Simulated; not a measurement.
# La2Cu2Si2, LDA with spin-orbit coupling: a self-consistent calculation at fixed positions

Program: an electronic-structure code (development build), plane waves with its own PAW datasets. The cell matches entry 1542213 of the Crystallography Open Database, at 1.009 times its volume per atom.

## Input

Lengths are in Å, energies in eV and positions fractional. Keys for the starting density, mixing and convergence are left out.

```yaml
crystal:
  lattice:
    - [4.277719, 0.0, 0.0]
    - [-2.13886, 3.704615, 0.0]
    - [0.0, 0.0, 8.178317]
  atoms:
    - { symbol: La, position: [0.0, 0.0, 0.0] }
    - { symbol: La, position: [0.0, 0.0, 0.5] }
    - { symbol: Cu, position: [0.3333, 0.6667, 0.25], spin: 1, spin_axis: [0.0, 0.0, 1.0] }
    - { symbol: Cu, position: [0.6666, 0.3333, 0.75], spin: 1, spin_axis: [0.0, 0.0, 1.0] }
    - { symbol: Si, position: [0.3333, 0.6667, 0.75] }
    - { symbol: Si, position: [0.6666, 0.3333, 0.25] }
kpoints:
  mp_grid: { grid: [5, 5, 3], shift: [0.0, 0.0, 0.0] }
magnetization:
  noncollinear: true
  spin_orbit: true
scf:
  occupations: { method: fermi_dirac }
hamiltonian:
  pseudopotentials: { kind: paw_fr }
  xc: lda
basis:
  ecutwfc: 420
```

## Result

- Free energy: -26495.4572 eV per cell, -4415.9095 eV per atom (its zero depends on the PAW datasets)
- Energy extrapolated to zero smearing: -26495.4144 eV per cell
- Valence electrons: 68
- k-points at the start of the run: 30
- Spin: spinor wavefunctions, with every site's spin moment under 0.01 μB

Electrons near each atom are the smooth valence density's integral over a sphere (radii in Å: La 1.40, Cu 1.40, Si 1.40). The spheres may overlap, only waves up to 11 Å⁻¹ are summed, and the values aren't ionic charges.

| Atom | Electrons |
|---|---|
| La 1 | 8.20 |
| La 2 | 8.20 |
| Cu 3 | 18.67 |
| Cu 4 | 18.67 |
| Si 5 | 3.37 |
| Si 6 | 3.37 |

Long-wave Fourier components of the smooth valence density, as its integral over the cell times exp(-iG·r), in electrons:

| h k l | d, Å | Re | Im |
|---|---|---|---|
| 0 0 2 | 4.089 | -24.6 | 0.00 |
| 0 1 0 | 3.705 | -6.76 | 0.00 |
| 1 0 0 | 3.705 | -6.77 | -0.01 |
| 1 -1 0 | 3.705 | -6.77 | -0.01 |
| 0 1 1 | 3.374 | 23.9 | 0.00 |
| 0 1 -1 | 3.374 | -23.9 | 0.00 |
| 1 -1 1 | 3.374 | 23.9 | 0.01 |
| 1 -1 -1 | 3.374 | -23.9 | -0.01 |
| 1 0 1 | 3.374 | -23.9 | -0.01 |
| 1 0 -1 | 3.374 | 23.9 | 0.01 |
| 0 1 2 | 2.745 | 21.5 | 0.00 |
| 0 1 -2 | 2.745 | 21.5 | 0.00 |
| 1 0 2 | 2.745 | 21.5 | 0.00 |
| 1 0 -2 | 2.745 | 21.5 | 0.00 |

This state isn't known to be the ground state.
